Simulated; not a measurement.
# Sb2Mn2Eu, r2SCAN: a self-consistent calculation at fixed positions

Program: an electronic-structure code (development build), plane waves with its own PAW datasets. The cell is strained, with displaced atoms. It was generated, and needn't be a real material.

## Input

Lengths are in Å, energies in eV and positions fractional. Keys for the starting density, mixing and convergence are left out.

```yaml
crystal:
  lattice:
    - [4.414865, 0.074028, -0.042452]
    - [-2.143322, 3.743596, 0.102181]
    - [-0.071155, 0.156685, 7.426504]
  atoms:
    - { symbol: Sb, position: [0.345093, 0.653833, 0.250612] }
    - { symbol: Sb, position: [0.732384, 0.386334, 0.739911] }
    - { symbol: Mn, position: [0.275163, 0.640673, 0.594451] }
    - { symbol: Mn, position: [0.59805, 0.308205, 0.367509] }
    - { symbol: Eu, position: [0.993538, 0.013199, 0.002478] }
kpoints:
  mp_grid: { grid: [5, 5, 3], shift: [0.0, 0.0, 0.5] }
magnetization:
  spin_polarized: true
scf:
  occupations: { method: gaussian, width: 0.1737 }
hamiltonian:
  pseudopotentials: { kind: paw }
  xc: r2scan
basis:
  ecutwfc: 500
```

## Result

- Free energy: -29588.3296 eV per cell, -5917.6659 eV per atom (its zero depends on the PAW datasets)
- Energy extrapolated to zero smearing: -29588.3187 eV per cell
- Valence electrons: 77
- k-points at the start of the run: 38
- Spin: collinear
- Total spin moment of the cell: about 7.0 μB

Electrons near each atom are the smooth valence density's integral over a sphere (radii in Å: Sb 1.40, Mn 1.40, Eu 1.40). The spheres may overlap, only waves up to 11 Å⁻¹ are summed, and the values aren't ionic charges. The spin moments are the program's own, from other spheres that don't overlap.

| Atom | Electrons | Spin moment, μB |
|---|---|---|
| Sb 1 | 13.53 | -0.01 |
| Sb 2 | 13.43 | -0.03 |
| Mn 3 | 14.23 | 3.85 |
| Mn 4 | 14.21 | -3.87 |
| Eu 5 | 14.86 | 6.79 |

Long-wave Fourier components of the smooth valence density, as its integral over the cell times exp(-iG·r), in electrons:

| h k l | d, Å | Re | Im |
|---|---|---|---|
| 0 0 1 | 7.420 | -6.71 | -2.78 |
| 1 0 0 | 3.868 | -6.93 | -2.52 |
| 0 1 0 | 3.776 | -14.0 | -1.05 |
| 1 -1 0 | 3.754 | -8.92 | 0.01 |
| 0 0 2 | 3.710 | -6.18 | -0.82 |
| 1 0 1 | 3.436 | 11.3 | 14.7 |
| 0 1 1 | 3.426 | 21.9 | -3.69 |
| 1 0 -1 | 3.424 | 25.6 | -5.48 |
| 1 -1 -1 | 3.403 | 14.2 | 6.46 |
| 0 1 -1 | 3.309 | 17.3 | 2.29 |
| 1 -1 1 | 3.299 | 23.1 | -2.13 |
| 0 1 2 | 2.705 | 32.7 | 4.24 |
| 1 -1 -2 | 2.691 | -1.07 | -0.13 |
| 1 0 2 | 2.683 | 1.12 | -11.7 |

This state isn't known to be the ground state.
